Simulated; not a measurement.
# Rb4O2F2Cl2, r2SCAN: a self-consistent calculation at fixed positions

Program: an electronic-structure code (development build), plane waves with its own PAW datasets. The cell is a known structure type with other elements put in, at an estimated volume. It was generated, and needn't be a real material.

## Input

Lengths are in Å, energies in eV and positions fractional. Keys for the starting density, mixing and convergence are left out.

```yaml
crystal:
  lattice:
    - [-6.247128, 0.0, 0.0]
    - [0.0, -6.247128, 0.0]
    - [0.0, 3.123564, 6.847711]
  atoms:
    - { symbol: Rb, position: [0.7771, 0.89635, 0.2927] }
    - { symbol: Rb, position: [0.2229, 0.39635, 0.2927] }
    - { symbol: Rb, position: [0.7771, 0.60365, 0.7073] }
    - { symbol: Rb, position: [0.2229, 0.10365, 0.7073] }
    - { symbol: O, position: [0.0, 0.25, 0.5] }
    - { symbol: O, position: [0.0, 0.75, 0.5] }
    - { symbol: F, position: [0.5, 0.25, 0.5] }
    - { symbol: F, position: [0.5, 0.75, 0.5] }
    - { symbol: Cl, position: [0.7742, 0.25, 0.0] }
    - { symbol: Cl, position: [0.2258, 0.75, 0.0] }
kpoints:
  mp_grid: { grid: [3, 3, 3], shift: [0.0, 0.0, 0.5] }
magnetization:
  spin_polarized: false
scf:
  occupations: { method: fermi_dirac }
  lower_state_search: "off"
hamiltonian:
  pseudopotentials: { kind: paw }
  xc: r2scan
basis:
  ecutwfc: 500
```

## Result

- Free energy: -18035.2410 eV per cell, -1803.5241 eV per atom (its zero depends on the PAW datasets)
- Energy extrapolated to zero smearing: -18034.8596 eV per cell
- Valence electrons: 76
- k-points at the start of the run: 8
- Spin: not polarised

Electrons near each atom are the smooth valence density's integral over a sphere (radii in Å: Rb 1.40, O 0.95, F 0.96, Cl 1.28). The spheres may overlap, only waves up to 11 Å⁻¹ are summed, and the values aren't ionic charges.

| Atom | Electrons |
|---|---|
| Rb 1 | 7.51 |
| Rb 2 | 7.51 |
| Rb 3 | 7.51 |
| Rb 4 | 7.51 |
| O 5 | 5.33 |
| O 6 | 5.33 |
| F 7 | 6.60 |
| F 8 | 6.60 |
| Cl 9 | 6.06 |
| Cl 10 | 6.06 |

Long-wave Fourier components of the smooth valence density, as its integral over the cell times exp(-iG·r), in electrons:

| h k l | d, Å | Re | Im |
|---|---|---|---|
| 0 0 1 | 6.848 | -20.7 | 0.00 |
| 1 0 0 | 6.247 | 4.50 | 0.00 |
| 1 0 1 | 4.615 | 2.83 | 0.00 |
| 1 0 -1 | 4.615 | 2.83 | 0.00 |
| 1 1 0 | 4.204 | -4.04 | 0.00 |
| 1 1 -1 | 4.204 | -4.04 | 0.00 |
| 1 -1 0 | 4.204 | 4.04 | 0.00 |
| 1 -1 1 | 4.204 | 4.04 | 0.00 |
| 0 0 2 | 3.424 | 12.7 | 0.00 |
| 1 1 1 | 3.175 | 23.9 | 0.00 |
| 1 1 -2 | 3.175 | 23.9 | 0.00 |
| 1 -1 2 | 3.175 | -23.9 | 0.00 |
| 1 -1 -1 | 3.175 | -23.9 | 0.00 |
| 0 2 -1 | 3.124 | -4.68 | 0.00 |

This state isn't known to be the ground state.
